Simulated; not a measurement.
# Eu2Cr2H4, PBE: a self-consistent calculation at fixed positions

Program: an electronic-structure code (development build), plane waves with its own PAW datasets. The cell is a known structure type with other elements put in, at an estimated volume. It was generated, and needn't be a real material.

## Input

Lengths are in Å, energies in eV and positions fractional. Keys for the starting density, mixing and convergence are left out.

```yaml
crystal:
  lattice:
    - [1.65763296, 0.95703703, 6.060202]
    - [-1.65763296, 2.87110398, 0.0]
    - [1.65763296, 4.78517093, -6.060202]
  atoms:
    - { symbol: Eu, position: [0.0, 0.5, 0.5] }
    - { symbol: Eu, position: [0.5, 0.5, 0.0] }
    - { symbol: Cr, position: [0.0, 0.0, 0.0] }
    - { symbol: Cr, position: [0.5, 0.0, 0.5] }
    - { symbol: H, position: [0.0324, 0.2662, 0.2338] }
    - { symbol: H, position: [0.5324, 0.2662, 0.7338] }
    - { symbol: H, position: [0.4676, 0.7338, 0.2662] }
    - { symbol: H, position: [0.9676, 0.7338, 0.7662] }
kpoints:
  mp_grid: { grid: [4, 6, 4], shift: [0.0, 0.5, 0.0] }
magnetization:
  spin_polarized: true
scf:
  occupations: { method: fermi_dirac }
hamiltonian:
  pseudopotentials: { kind: paw }
  xc: pbe
basis:
  ecutwfc: 420
```

## Result

- Free energy: -24350.2010 eV per cell, -3043.7751 eV per atom (its zero depends on the PAW datasets)
- Energy extrapolated to zero smearing: -24350.1193 eV per cell
- Valence electrons: 66
- k-points at the start of the run: 48 (the crystal's symmetry wasn't imposed)
- Spin: collinear
- Total spin moment of the cell: about 0.0 μB

Electrons near each atom are the smooth valence density's integral over a sphere (radii in Å: Eu 1.40, Cr 1.40, H 0.66). The spheres may overlap, only waves up to 11 Å⁻¹ are summed, and the values aren't ionic charges. The spin moments are the program's own, from other spheres that don't overlap.

| Atom | Electrons | Spin moment, μB |
|---|---|---|
| Eu 1 | 14.93 | -6.64 |
| Eu 2 | 14.93 | 6.64 |
| Cr 3 | 12.83 | -3.35 |
| Cr 4 | 12.83 | 3.35 |
| H 5 | 0.60 | 0.01 |
| H 6 | 0.60 | -0.01 |
| H 7 | 0.60 | -0.01 |
| H 8 | 0.60 | 0.01 |

Long-wave Fourier components of the smooth valence density, as its integral over the cell times exp(-iG·r), in electrons:

| h k l | d, Å | Re | Im |
|---|---|---|---|
| 1 0 -1 | 6.060 | -2.77 | 0.00 |
| 2 0 -2 | 3.030 | 36.2 | 0.00 |
| 0 1 0 | 2.836 | -0.49 | 0.00 |
| 1 0 1 | 2.836 | -0.58 | 0.00 |
| 0 1 2 | 2.836 | -0.49 | 0.00 |
| 1 1 1 | 2.738 | 32.9 | 0.00 |
| 0 0 2 | 2.738 | 33.0 | 0.00 |
| 1 -1 -1 | 2.738 | 32.9 | 0.00 |
| 1 1 -1 | 2.427 | 33.8 | 0.00 |
| 2 0 0 | 2.427 | 33.7 | 0.00 |
| 1 -1 -3 | 2.427 | 33.8 | 0.00 |
| 2 1 0 | 2.253 | -0.18 | 0.00 |
| 1 0 -3 | 2.253 | -0.24 | 0.00 |
| 2 -1 -2 | 2.253 | -0.18 | 0.00 |

This state isn't known to be the ground state.
